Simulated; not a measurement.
# Ge2O6Li4, r2SCAN with spin-orbit coupling: a self-consistent calculation at fixed positions

Program: an electronic-structure code (development build), plane waves with its own PAW datasets. The cell is strained, with displaced atoms. It was generated, and needn't be a real material.

## Input

Lengths are in Å, energies in eV and positions fractional. Keys for the starting density, mixing and convergence are left out.

```yaml
crystal:
  lattice:
    - [-0.010301, 5.548631, -0.006775]
    - [4.822338, -2.783368, 0.002594]
    - [0.000798, 0.005987, -4.945757]
  atoms:
    - { symbol: Ge, position: [0.185795, 0.995668, 0.478054] }
    - { symbol: Ge, position: [0.838771, 0.001572, 0.01386] }
    - { symbol: O, position: [0.123336, 0.004661, 0.145694] }
    - { symbol: O, position: [0.879681, 0.026866, 0.624355] }
    - { symbol: Li, position: [0.512809, 0.360066, 0.970081] }
    - { symbol: Li, position: [0.490434, 0.666897, 0.463342] }
    - { symbol: Li, position: [0.1632, 0.637365, 0.99176] }
    - { symbol: Li, position: [0.833669, 0.336151, 0.474822] }
    - { symbol: O, position: [0.471399, 0.317288, 0.578265] }
    - { symbol: O, position: [0.522707, 0.704348, 0.079434] }
    - { symbol: O, position: [0.169061, 0.686738, 0.580407] }
    - { symbol: O, position: [0.836912, 0.291023, 0.091087] }
kpoints:
  mp_grid: { grid: [4, 4, 4], shift: [0.5, 0.0, 0.5] }
magnetization:
  noncollinear: true
  spin_orbit: true
scf:
  occupations: { method: fermi_dirac }
hamiltonian:
  pseudopotentials: { kind: paw_fr }
  xc: r2scan
basis:
  ecutwfc: 500
```

## Result

- Free energy: -12841.1341 eV per cell, -1070.0945 eV per atom (its zero depends on the PAW datasets)
- Energy extrapolated to zero smearing: -12841.1341 eV per cell
- Valence electrons: 76
- k-points at the start of the run: 32
- Spin: spinor wavefunctions, with every site's spin moment under 0.01 μB

Electrons near each atom are the smooth valence density's integral over a sphere (radii in Å: Ge 1.40, O 0.95, Li 1.40). The spheres may overlap, only waves up to 11 Å⁻¹ are summed, and the values aren't ionic charges.

| Atom | Electrons |
|---|---|
| Ge 1 | 14.83 |
| Ge 2 | 15.17 |
| O 3 | 5.99 |
| O 4 | 5.72 |
| Li 5 | 3.26 |
| Li 6 | 3.55 |
| Li 7 | 3.46 |
| Li 8 | 3.58 |
| O 9 | 5.76 |
| O 10 | 5.81 |
| O 11 | 5.76 |
| O 12 | 5.87 |

Long-wave Fourier components of the smooth valence density, as the integral over the cell of the density times exp(-iG·r), in electrons:

| h k l | d, Å | Re | Im |
|---|---|---|---|
| 0 0 1 | 4.946 | -0.74 | -3.73 |
| 0 1 0 | 4.817 | 21.1 | -0.91 |
| 1 -1 0 | 4.816 | 9.86 | 1.81 |
| 1 0 0 | 4.800 | 10.8 | -1.08 |
| 1 -1 1 | 3.454 | 1.46 | 18.4 |
| 0 1 1 | 3.451 | 0.67 | -2.88 |
| 0 1 -1 | 3.450 | -0.19 | 3.44 |
| 1 0 1 | 3.449 | 0.93 | 17.5 |
| 1 -1 -1 | 3.447 | 1.63 | 20.4 |
| 1 0 -1 | 3.441 | 1.17 | 20.4 |
| 1 -2 0 | 2.784 | 23.5 | 0.75 |
| 1 1 0 | 2.775 | 26.3 | -1.27 |
| 2 -1 0 | 2.774 | -25.2 | 1.68 |
| 0 0 2 | 2.473 | 30.0 | -18.3 |

This state isn't known to be the ground state.
